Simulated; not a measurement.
# Bi2F9SrTa2, a composed functional: a self-consistent calculation at fixed positions

Program: an electronic-structure code (development build), plane waves with its own PAW datasets. The cell is a known structure type with other elements put in, at an estimated volume. It was generated, and needn't be a real material.

## Input

Lengths are in Å, energies in eV and positions fractional. Keys for the starting density, mixing and convergence are left out.

```yaml
crystal:
  lattice:
    - [0.0, 4.11522, 0.0]
    - [4.11522, 0.0, 0.0]
    - [2.05761, 2.05761, -13.173525]
  atoms:
    - { symbol: Bi, position: [0.2007, 0.2007, 0.5986] }
    - { symbol: Bi, position: [0.7993, 0.7993, 0.4014] }
    - { symbol: F, position: [0.5, 0.5, 0.0] }
    - { symbol: F, position: [0.3479, 0.3479, 0.3042] }
    - { symbol: F, position: [0.6521, 0.6521, 0.6958] }
    - { symbol: Sr, position: [0.0, 0.0, 0.0] }
    - { symbol: F, position: [0.75, 0.25, 0.5] }
    - { symbol: F, position: [0.25, 0.75, 0.5] }
    - { symbol: F, position: [0.5756, 0.0756, 0.8488] }
    - { symbol: F, position: [0.0756, 0.5756, 0.8488] }
    - { symbol: F, position: [0.4244, 0.9244, 0.1512] }
    - { symbol: F, position: [0.9244, 0.4244, 0.1512] }
    - { symbol: Ta, position: [0.414, 0.414, 0.172] }
    - { symbol: Ta, position: [0.586, 0.586, 0.828] }
kpoints:
  mp_grid: { grid: [5, 5, 2], shift: [0.5, 0.5, 0.5] }
magnetization:
  spin_polarized: false
scf:
  occupations: { method: fermi_dirac }
  lower_state_search: "off"
hamiltonian:
  pseudopotentials: { kind: paw }
  xc: { exchange: r2scan, correlation: pbe }
basis:
  ecutwfc: 500
```

## Result

- Free energy: -55543.7511 eV per cell, -3967.4108 eV per atom (its zero depends on the PAW datasets)
- Energy extrapolated to zero smearing: -55543.5633 eV per cell
- Valence electrons: 129
- k-points at the start of the run: 15
- Spin: not polarised

Electrons near each atom are the smooth valence density's integral over a sphere (radii in Å: Bi 1.40, F 0.96, Sr 1.40, Ta 1.40). The spheres may overlap, only waves up to 11 Å⁻¹ are summed, and the values aren't ionic charges.

| Atom | Electrons |
|---|---|
| Bi 1 | 12.62 |
| Bi 2 | 12.62 |
| F 3 | 6.77 |
| F 4 | 6.86 |
| F 5 | 6.86 |
| Sr 6 | 7.99 |
| F 7 | 6.73 |
| F 8 | 6.73 |
| F 9 | 6.82 |
| F 10 | 6.82 |
| F 11 | 6.82 |
| F 12 | 6.82 |
| Ta 13 | 11.99 |
| Ta 14 | 11.99 |

Long-wave Fourier components of the smooth valence density, as its integral over the cell times exp(-iG·r), in electrons:

| h k l | d, Å | Re | Im |
|---|---|---|---|
| 0 0 1 | 13.174 | 2.10 | 0.00 |
| 0 0 2 | 6.587 | 5.05 | 0.00 |
| 0 0 3 | 4.391 | -25.0 | 0.00 |
| 0 1 0 | 4.066 | -15.5 | 0.00 |
| 0 1 1 | 4.066 | -15.5 | 0.00 |
| 1 0 0 | 4.066 | -15.5 | 0.00 |
| 1 0 1 | 4.066 | -15.5 | 0.00 |
| 0 1 2 | 3.726 | -3.41 | 0.00 |
| 0 1 -1 | 3.726 | -3.41 | 0.00 |
| 1 0 2 | 3.726 | -3.41 | 0.00 |
| 1 0 -1 | 3.726 | -3.41 | 0.00 |
| 0 0 4 | 3.293 | -12.6 | 0.00 |
| 0 1 3 | 3.243 | 28.4 | 0.00 |
| 0 1 -2 | 3.243 | 28.4 | 0.00 |

This state isn't known to be the ground state.
